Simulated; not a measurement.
# PbHgO2, PBE: a self-consistent calculation at fixed positions

Program: an electronic-structure code (development build), plane waves with its own PAW datasets. The cell is a known structure type with other elements put in, then strained and with its atoms displaced. It was generated, and needn't be a real material.

## Input

Lengths are in Å, energies in eV and positions fractional. Keys for the starting density, mixing and convergence are left out.

```yaml
crystal:
  lattice:
    - [3.079229, 1.840393, -0.05156]
    - [3.048638, -1.787816, 0.048789]
    - [0.136198, 0.171918, -6.05548]
  atoms:
    - { symbol: Pb, position: [0.993782, 0.006854, 0.995904] }
    - { symbol: Hg, position: [0.518296, 0.505821, 0.504246] }
    - { symbol: O, position: [0.335351, 0.328374, 0.211666] }
    - { symbol: O, position: [0.655712, 0.668247, 0.787384] }
kpoints:
  mp_grid: { grid: [6, 6, 3], shift: [0.5, 0.5, 0.5] }
magnetization:
  spin_polarized: false
scf:
  occupations: { method: fermi_dirac }
  lower_state_search: "off"
hamiltonian:
  pseudopotentials: { kind: paw }
  xc: pbe
basis:
  ecutwfc: 420
```

## Result

- Free energy: -26851.8523 eV per cell, -6712.9631 eV per atom (its zero depends on the PAW datasets)
- Energy extrapolated to zero smearing: -26851.8511 eV per cell
- Valence electrons: 46
- k-points at the start of the run: 54
- Spin: not polarised

Electrons near each atom are the smooth valence density's integral over a sphere (radii in Å: Pb 1.40, Hg 1.40, O 0.95). The spheres may overlap, only waves up to 11 Å⁻¹ are summed, and the values aren't ionic charges.

| Atom | Electrons |
|---|---|
| Pb 1 | 11.98 |
| Hg 2 | 18.71 |
| O 3 | 5.58 |
| O 4 | 5.65 |

Long-wave Fourier components of the smooth valence density, as its integral over the cell times exp(-iG·r), in electrons:

| h k l | d, Å | Re | Im |
|---|---|---|---|
| 0 0 1 | 6.048 | -3.21 | 0.75 |
| 1 0 0 | 3.140 | -9.93 | 1.64 |
| 0 1 0 | 3.098 | -9.44 | 0.09 |
| 1 1 0 | 3.063 | 15.7 | -2.10 |
| 0 0 2 | 3.024 | 12.0 | -0.32 |
| 1 0 1 | 2.858 | 10.7 | -1.48 |
| 0 1 -1 | 2.799 | 24.9 | -0.54 |
| 1 1 1 | 2.757 | 1.71 | 2.47 |
| 1 0 -1 | 2.721 | 23.9 | -0.77 |
| 0 1 1 | 2.717 | 10.1 | -0.94 |
| 1 1 -1 | 2.708 | -12.5 | 0.92 |
| 1 0 2 | 2.247 | -3.36 | 2.04 |
| 0 1 -2 | 2.204 | 1.71 | -0.63 |
| 1 1 2 | 2.176 | 19.5 | -1.32 |

This state isn't known to be the ground state.
